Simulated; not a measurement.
# B3TlSr2H2I2, PBE: a self-consistent calculation at fixed positions

Program: an electronic-structure code (development build), plane waves with its own PAW datasets. The cell is a stack of two films. It was generated, and needn't be a real material.

## Input

Lengths are in Å, energies in eV and positions fractional. Keys for the starting density, mixing and convergence are left out.

```yaml
crystal:
  lattice:
    - [4.174692, -0.038076, -0.040455]
    - [0.038076, -3.895986, -0.016318]
    - [-0.135345, 0.054593, 13.481042]
  atoms:
    - { symbol: B, position: [0.965102, 0.643383, 0.073907] }
    - { symbol: B, position: [0.452773, 0.661554, 0.178501] }
    - { symbol: B, position: [0.60576, 0.090268, 0.041641] }
    - { symbol: Tl, position: [0.016939, 0.168924, 0.18588] }
    - { symbol: Sr, position: [0.5343, 0.85643, 0.755108] }
    - { symbol: Sr, position: [0.057263, 0.311227, 0.455425] }
    - { symbol: H, position: [0.048707, 0.7689, 0.621409] }
    - { symbol: H, position: [0.589354, 0.3839, 0.621281] }
    - { symbol: I, position: [0.622743, 0.994699, 0.357488] }
    - { symbol: I, position: [0.97332, 0.372514, 0.84606] }
kpoints:
  mp_grid: { grid: [4, 5, 2], shift: [0.5, 0.0, 0.0] }
magnetization:
  spin_polarized: false
scf:
  occupations: { method: methfessel_paxton, width: 0.2324 }
  lower_state_search: "off"
hamiltonian:
  pseudopotentials: { kind: paw }
  xc: pbe
basis:
  ecutwfc: 420
```

## Result

- Free energy: -34049.3748 eV per cell, -3404.9375 eV per atom (its zero depends on the PAW datasets)
- Energy extrapolated to zero smearing: -34049.3762 eV per cell
- Valence electrons: 78
- k-points at the start of the run: 20
- Spin: not polarised

Electrons near each atom are the smooth valence density's integral over a sphere (radii in Å: B 1.15, Tl 1.40, Sr 1.40, H 0.66, I 1.40). The spheres may overlap, only waves up to 11 Å⁻¹ are summed, and the values aren't ionic charges.

| Atom | Electrons |
|---|---|
| B 1 | 2.20 |
| B 2 | 2.16 |
| B 3 | 2.07 |
| Tl 4 | 11.41 |
| Sr 5 | 8.10 |
| Sr 6 | 8.21 |
| H 7 | 0.57 |
| H 8 | 0.57 |
| I 9 | 15.34 |
| I 10 | 15.23 |

Long-wave Fourier components of the smooth valence density, as its integral over the cell times exp(-iG·r), in electrons:

| h k l | d, Å | Re | Im |
|---|---|---|---|
| 0 0 1 | 13.479 | 0.33 | -7.12 |
| 0 0 2 | 6.739 | -15.4 | 18.1 |
| 0 0 3 | 4.493 | -13.8 | -12.3 |
| 1 0 0 | 4.173 | 10.9 | 10.4 |
| 1 0 -1 | 4.009 | 7.60 | -4.14 |
| 1 0 1 | 3.965 | 11.7 | 1.15 |
| 0 1 0 | 3.895 | 8.27 | -14.7 |
| 0 1 -1 | 3.750 | -4.02 | 13.3 |
| 0 1 1 | 3.734 | -11.9 | -17.2 |
| 1 0 -2 | 3.580 | 11.5 | -3.02 |
| 1 0 2 | 3.518 | -6.11 | -3.60 |
| 0 1 -2 | 3.384 | -12.6 | -2.95 |
| 0 0 4 | 3.370 | -12.8 | -1.76 |
| 0 1 2 | 3.361 | 0.31 | -0.18 |

This state isn't known to be the ground state.
